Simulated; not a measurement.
# Rh4Ho2, HSE06: a self-consistent calculation at fixed positions

Program: an electronic-structure code (development build), plane waves with its own PAW datasets. The cell is a known structure type with other elements put in, at an estimated volume. It was generated, and needn't be a real material.

## Input

Lengths are in Å, energies in eV and positions fractional. Keys for the starting density, mixing and convergence are left out.

```yaml
crystal:
  lattice:
    - [0.0, 3.674349, 3.674349]
    - [3.674349, 0.0, 3.674349]
    - [3.674349, 3.674349, 0.0]
  atoms:
    - { symbol: Rh, position: [0.625, 0.625, 0.625] }
    - { symbol: Rh, position: [0.125, 0.625, 0.625] }
    - { symbol: Rh, position: [0.625, 0.625, 0.125] }
    - { symbol: Rh, position: [0.625, 0.125, 0.625] }
    - { symbol: Ho, position: [0.0, 0.0, 0.0] }
    - { symbol: Ho, position: [0.25, 0.25, 0.25] }
kpoints:
  mp_grid: { grid: [3, 3, 3], shift: [0, 0, 0] }
magnetization:
  spin_polarized: false
scf:
  occupations: { method: fermi_dirac }
hamiltonian:
  pseudopotentials: { kind: paw }
  xc: hse06
basis:
  ecutwfc: 420
```

## Result

The hybrid ran on the mesh above. Its free energy and density were then corrected to a 4×4×4 mesh, by adding the change that a PBE run showed between the two meshes.

- Free energy: -48252.9559 eV per cell, -8042.1593 eV per atom (its zero depends on the PAW datasets)
- Valence electrons: 110
- Spin: not polarised

Electrons near each atom are the smooth valence density's integral over a sphere (radii in Å: Rh 1.40, Ho 1.40). The spheres may overlap, only waves up to 11 Å⁻¹ are summed, and the values aren't ionic charges.

| Atom | Electrons |
|---|---|
| Rh 1 | 16.60 |
| Rh 2 | 16.60 |
| Rh 3 | 16.60 |
| Rh 4 | 16.60 |
| Ho 5 | 18.94 |
| Ho 6 | 18.94 |

Long-wave Fourier components of the smooth valence density, as its integral over the cell times exp(-iG·r), in electrons:

| h k l | d, Å | Re | Im |
|---|---|---|---|
| 0 0 1 | 4.243 | -2.64 | 2.64 |
| 0 1 0 | 4.243 | -2.64 | 2.64 |
| 1 0 0 | 4.243 | -2.64 | 2.64 |
| 1 1 1 | 4.243 | -2.64 | -2.64 |
| 0 1 -1 | 2.598 | 24.0 | 0.00 |
| 1 0 -1 | 2.598 | 24.0 | 0.00 |
| 1 1 2 | 2.598 | 24.0 | 0.00 |
| 1 2 1 | 2.598 | 24.0 | 0.00 |
| 1 -1 0 | 2.598 | 24.0 | 0.00 |
| 2 1 1 | 2.598 | 24.0 | 0.00 |
| 2 2 1 | 2.216 | 21.4 | -21.4 |
| 0 1 2 | 2.216 | 21.4 | 21.4 |
| 0 2 1 | 2.216 | 21.4 | 21.4 |
| 1 0 2 | 2.216 | 21.4 | 21.4 |

This state isn't known to be the ground state.
